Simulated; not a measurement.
# Y2F2O2, PBE0: a self-consistent calculation at fixed positions

Program: an electronic-structure code (development build), plane waves with its own PAW datasets. The cell is strained, with displaced atoms. It was generated, and needn't be a real material.

## Input

Lengths are in Å, energies in eV and positions fractional. Keys for the starting density, mixing and convergence are left out.

```yaml
crystal:
  lattice:
    - [3.843023, -0.008278, 0.051788]
    - [-1.928681, 3.33026, -0.027811]
    - [-1.83802, 1.109175, 6.366548]
  atoms:
    - { symbol: "Y", position: [0.218862, 0.75677, 0.725087] }
    - { symbol: "Y", position: [0.81462, 0.27204, 0.256093] }
    - { symbol: F, position: [0.370417, 0.641058, 0.121075] }
    - { symbol: F, position: [0.593914, 0.36505, 0.869026] }
    - { symbol: O, position: [0.083104, 0.893916, 0.348316] }
    - { symbol: O, position: [0.858432, 0.081784, 0.637723] }
kpoints:
  mp_grid: { grid: [3, 3, 2], shift: [0, 0, 0] }
magnetization:
  spin_polarized: false
scf:
  occupations: { method: fermi_dirac }
hamiltonian:
  pseudopotentials: { kind: paw }
  xc: pbe0
basis:
  ecutwfc: 420
```

## Result

The hybrid ran on the mesh above. Its free energy and density were then corrected to a 6×6×3 mesh, by adding the change that a PBE run showed between the two meshes.

- Free energy: -10465.5198 eV per cell, -1744.2533 eV per atom (its zero depends on the PAW datasets)
- Valence electrons: 48
- k-points at the start of the run: 10
- Spin: not polarised

Electrons near each atom are the smooth valence density's integral over a sphere (radii in Å: Y 1.40, F 0.96, O 0.95). The spheres may overlap, only waves up to 11 Å⁻¹ are summed, and the values aren't ionic charges.

| Atom | Electrons |
|---|---|
| Y 1 | 8.86 |
| Y 2 | 8.99 |
| F 3 | 6.80 |
| F 4 | 6.79 |
| O 5 | 5.78 |
| O 6 | 5.76 |

Long-wave Fourier components of the smooth valence density, as its integral over the cell times exp(-iG·r), in electrons:

| h k l | d, Å | Re | Im |
|---|---|---|---|
| 0 0 1 | 6.391 | 0.49 | -0.13 |
| 1 0 0 | 3.285 | 1.99 | 0.05 |
| 0 1 0 | 3.278 | 0.13 | 0.81 |
| 1 -1 -1 | 3.271 | -4.10 | -0.34 |
| 0 0 2 | 3.196 | -13.5 | -1.52 |
| 1 -1 0 | 3.172 | -8.17 | 0.42 |
| 0 1 1 | 3.141 | -10.6 | 0.27 |
| 1 0 -1 | 3.116 | -11.0 | 1.73 |
| 1 0 1 | 2.759 | -10.0 | -3.87 |
| 0 1 -1 | 2.734 | -9.42 | -1.16 |
| 1 -1 -2 | 2.707 | -9.84 | -2.14 |
| 1 -1 1 | 2.546 | 2.48 | 0.15 |
| 0 1 2 | 2.511 | 3.77 | -0.57 |
| 1 0 -2 | 2.483 | -0.89 | -0.11 |

This state isn't known to be the ground state.
